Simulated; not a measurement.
# BrTi, a composed functional: a self-consistent calculation at fixed positions

Program: an electronic-structure code (development build), plane waves with its own PAW datasets. The cell is a known structure type with other elements put in, at an estimated volume. It was generated, and needn't be a real material.

## Input

Lengths are in Å, energies in eV and positions fractional. Keys for the starting density, mixing and convergence are left out.

```yaml
crystal:
  lattice:
    - [0.0, 2.7343626, 2.7343626]
    - [2.7343626, 0.0, 2.7343626]
    - [2.7343626, 2.7343626, 0.0]
  atoms:
    - { symbol: Br, position: [0.5, 0.5, 0.5] }
    - { symbol: Ti, position: [0.0, 0.0, 0.0] }
kpoints:
  mp_grid: { grid: [6, 6, 6], shift: [0.0, 0.0, 0.0] }
magnetization:
  spin_polarized: false
scf:
  occupations: { method: fermi_dirac }
  lower_state_search: "off"
hamiltonian:
  pseudopotentials: { kind: paw }
  xc:
    exchange: { pbe: { weight: 1.0, kappa: 0.694, mu: 0.2242 } }
    correlation: { pbe: { weight: 1.0, beta: 0.0836 } }
basis:
  ecutwfc: 420
```

## Result

- Free energy: -5276.5179 eV per cell, -2638.2590 eV per atom (its zero depends on the PAW datasets)
- Energy extrapolated to zero smearing: -5276.4563 eV per cell
- Valence electrons: 19
- k-points at the start of the run: 16
- Spin: not polarised

Electrons near each atom are the smooth valence density's integral over a sphere (radii in Å: Br 1.40, Ti 1.40). The spheres may overlap, only waves up to 11 Å⁻¹ are summed, and the values aren't ionic charges.

| Atom | Electrons |
|---|---|
| Br 1 | 6.25 |
| Ti 2 | 10.76 |

Long-wave Fourier components of the smooth valence density, as its integral over the cell times exp(-iG·r), in electrons:

| h k l | d, Å | Re | Im |
|---|---|---|---|
| 0 0 1 | 3.157 | 4.56 | 0.00 |
| 0 1 0 | 3.157 | 4.56 | 0.00 |
| 1 0 0 | 3.157 | 4.56 | 0.00 |
| 1 1 1 | 3.157 | 4.56 | 0.00 |
| 0 1 1 | 2.734 | 9.07 | 0.00 |
| 1 0 1 | 2.734 | 9.07 | 0.00 |
| 1 1 0 | 2.734 | 9.07 | 0.00 |
| 0 1 -1 | 1.933 | 5.35 | 0.00 |
| 1 0 -1 | 1.933 | 5.35 | 0.00 |
| 1 1 2 | 1.933 | 5.35 | 0.00 |
| 1 2 1 | 1.933 | 5.35 | 0.00 |
| 1 -1 0 | 1.933 | 5.35 | 0.00 |
| 2 1 1 | 1.933 | 5.35 | 0.00 |
| 0 1 2 | 1.649 | 3.61 | 0.00 |

This state isn't known to be the ground state.
